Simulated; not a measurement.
# Al4Sr, PBE: a self-consistent calculation at fixed positions

Program: an electronic-structure code (development build), plane waves with its own PAW datasets. The cell is strained, with displaced atoms. It was generated, and needn't be a real material.

## Input

Lengths are in Å, energies in eV and positions fractional. Keys for the starting density, mixing and convergence are left out.

```yaml
crystal:
  lattice:
    - [0.003365, 4.365991, 0.012346]
    - [4.404445, 0.003365, 0.000412]
    - [2.203391, 2.169277, -5.513223]
  atoms:
    - { symbol: Al, position: [0.750246, 0.241231, 0.486733] }
    - { symbol: Al, position: [0.252429, 0.783462, 0.47632] }
    - { symbol: Al, position: [0.396721, 0.417972, 0.221089] }
    - { symbol: Al, position: [0.58947, 0.59085, 0.79491] }
    - { symbol: Sr, position: [0.985946, 0.030185, 0.998341] }
kpoints:
  mp_grid: { grid: [5, 5, 3], shift: [0.0, 0.0, 0.5] }
magnetization:
  spin_polarized: false
scf:
  occupations: { method: fermi_dirac }
  lower_state_search: "off"
hamiltonian:
  pseudopotentials: { kind: paw }
  xc: pbe
basis:
  ecutwfc: 420
```

## Result

- Free energy: -5694.9804 eV per cell, -1138.9961 eV per atom (its zero depends on the PAW datasets)
- Energy extrapolated to zero smearing: -5694.9575 eV per cell
- Valence electrons: 22
- k-points at the start of the run: 38
- Spin: not polarised

Electrons near each atom are the smooth valence density's integral over a sphere (radii in Å: Al 1.40, Sr 1.40). The spheres may overlap, only waves up to 11 Å⁻¹ are summed, and the values aren't ionic charges.

| Atom | Electrons |
|---|---|
| Al 1 | 2.05 |
| Al 2 | 2.05 |
| Al 3 | 2.34 |
| Al 4 | 2.19 |
| Sr 5 | 8.11 |

Long-wave Fourier components of the smooth valence density, as its integral over the cell times exp(-iG·r), in electrons:

| h k l | d, Å | Re | Im |
|---|---|---|---|
| 0 0 1 | 5.519 | 4.73 | -0.41 |
| 0 1 0 | 4.091 | 4.27 | -1.17 |
| 0 1 1 | 4.091 | 4.10 | -0.98 |
| 1 0 0 | 4.068 | 4.09 | 0.46 |
| 1 0 1 | 4.052 | 4.24 | 0.64 |
| 1 1 1 | 3.103 | 4.75 | -0.52 |
| 1 -1 0 | 3.098 | 4.59 | 1.31 |
| 0 1 -1 | 2.824 | 4.31 | -0.84 |
| 0 1 2 | 2.824 | 4.68 | -0.74 |
| 1 0 -1 | 2.821 | 4.58 | 0.33 |
| 1 0 2 | 2.806 | 4.62 | 0.46 |
| 0 0 2 | 2.760 | 4.09 | 0.29 |
| 1 1 0 | 2.710 | 4.83 | -0.43 |
| 1 -1 -1 | 2.706 | 4.53 | 1.05 |

This state isn't known to be the ground state.
